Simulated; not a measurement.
# Si2Ni2Co2Pt2Bi2, r2SCAN +U: a self-consistent calculation at fixed positions

Program: an electronic-structure code (development build), plane waves with its own PAW datasets. The cell is a stack of two films. It was generated, and needn't be a real material.

## Input

Lengths are in Å, energies in eV and positions fractional. Keys for the starting density, mixing and convergence are left out.

```yaml
crystal:
  lattice:
    - [5.253139, -0.018919, -0.04788]
    - [-0.014915, 4.122748, 0.000296]
    - [-0.06667, 0.000523, 7.457602]
  atoms:
    - { symbol: Si, position: [0.409889, 0.93116, 0.046761] }
    - { symbol: Si, position: [0.930326, 0.406971, 0.188364] }
    - { symbol: Ni, position: [0.930466, 0.88483, 0.092669], spin: 2.0 }
    - { symbol: Ni, position: [0.422922, 0.406984, 0.19544], spin: 2.0 }
    - { symbol: Co, position: [0.171303, 0.826384, 0.323745], spin: 3.0 }
    - { symbol: Co, position: [0.706332, 0.916347, 0.313893], spin: 3.0 }
    - { symbol: Pt, position: [0.23989, 0.742373, 0.718511] }
    - { symbol: Pt, position: [0.760705, 0.722006, 0.703816] }
    - { symbol: Bi, position: [0.497262, 0.249608, 0.497092] }
    - { symbol: Bi, position: [0.032438, 0.273508, 0.905574] }
kpoints:
  mp_grid: { grid: [4, 5, 3], shift: [0.0, 0.0, 0.0] }
magnetization:
  spin_polarized: true
scf:
  occupations: { method: fermi_dirac }
hamiltonian:
  pseudopotentials: { kind: paw }
  xc: r2scan
  hubbard:
    projectors: atomic
    sites:
      - { species: Co, l: d, u_eff: 1.69 }
      - { species: Ni, l: d, u_eff: 1.25 }
basis:
  ecutwfc: 500
```

## Result

- Free energy: -73118.1360 eV per cell, -7311.8136 eV per atom (its zero depends on the PAW datasets)
- Energy extrapolated to zero smearing: -73118.0534 eV per cell
- Valence electrons: 144
- k-points at the start of the run: 31
- Spin: collinear
- Total spin moment of the cell: about 3.3 μB

Electrons near each atom are the smooth valence density's integral over a sphere (radii in Å: Si 1.40, Ni 1.38, Co 1.39, Pt 1.40, Bi 1.40). The spheres may overlap, only waves up to 11 Å⁻¹ are summed, and the values aren't ionic charges. The spin moments are the program's own, from other spheres that don't overlap.

| Atom | Electrons | Spin moment, μB |
|---|---|---|
| Si 1 | 3.52 | -0.02 |
| Si 2 | 4.17 | -0.02 |
| Ni 3 | 19.04 | 0.10 |
| Ni 4 | 18.14 | 0.04 |
| Co 5 | 16.84 | 1.73 |
| Co 6 | 17.31 | 1.47 |
| Pt 7 | 17.14 | 0.01 |
| Pt 8 | 17.04 | 0.00 |
| Bi 9 | 13.12 | -0.01 |
| Bi 10 | 13.41 | 0.00 |

Long-wave Fourier components of the smooth valence density, as its integral over the cell times exp(-iG·r), in electrons:

| h k l | d, Å | Re | Im |
|---|---|---|---|
| 0 0 1 | 7.457 | 0.66 | -19.5 |
| 1 0 0 | 5.252 | 5.34 | -2.25 |
| 1 0 -1 | 4.331 | 23.2 | -9.52 |
| 1 0 1 | 4.258 | 23.5 | 8.82 |
| 0 1 0 | 4.123 | 13.3 | 27.8 |
| 0 0 2 | 3.728 | -32.9 | -7.22 |
| 0 1 1 | 3.608 | -6.88 | -20.4 |
| 0 1 -1 | 3.608 | 3.14 | 7.05 |
| 1 -1 0 | 3.254 | 21.3 | -6.57 |
| 1 1 0 | 3.232 | 11.6 | 33.1 |
| 1 0 -2 | 3.067 | 0.64 | 0.35 |
| 1 0 2 | 3.015 | 10.1 | 9.36 |
| 1 -1 -1 | 2.995 | 18.7 | 26.8 |
| 1 1 -1 | 2.977 | -26.7 | 8.65 |

This state isn't known to be the ground state.
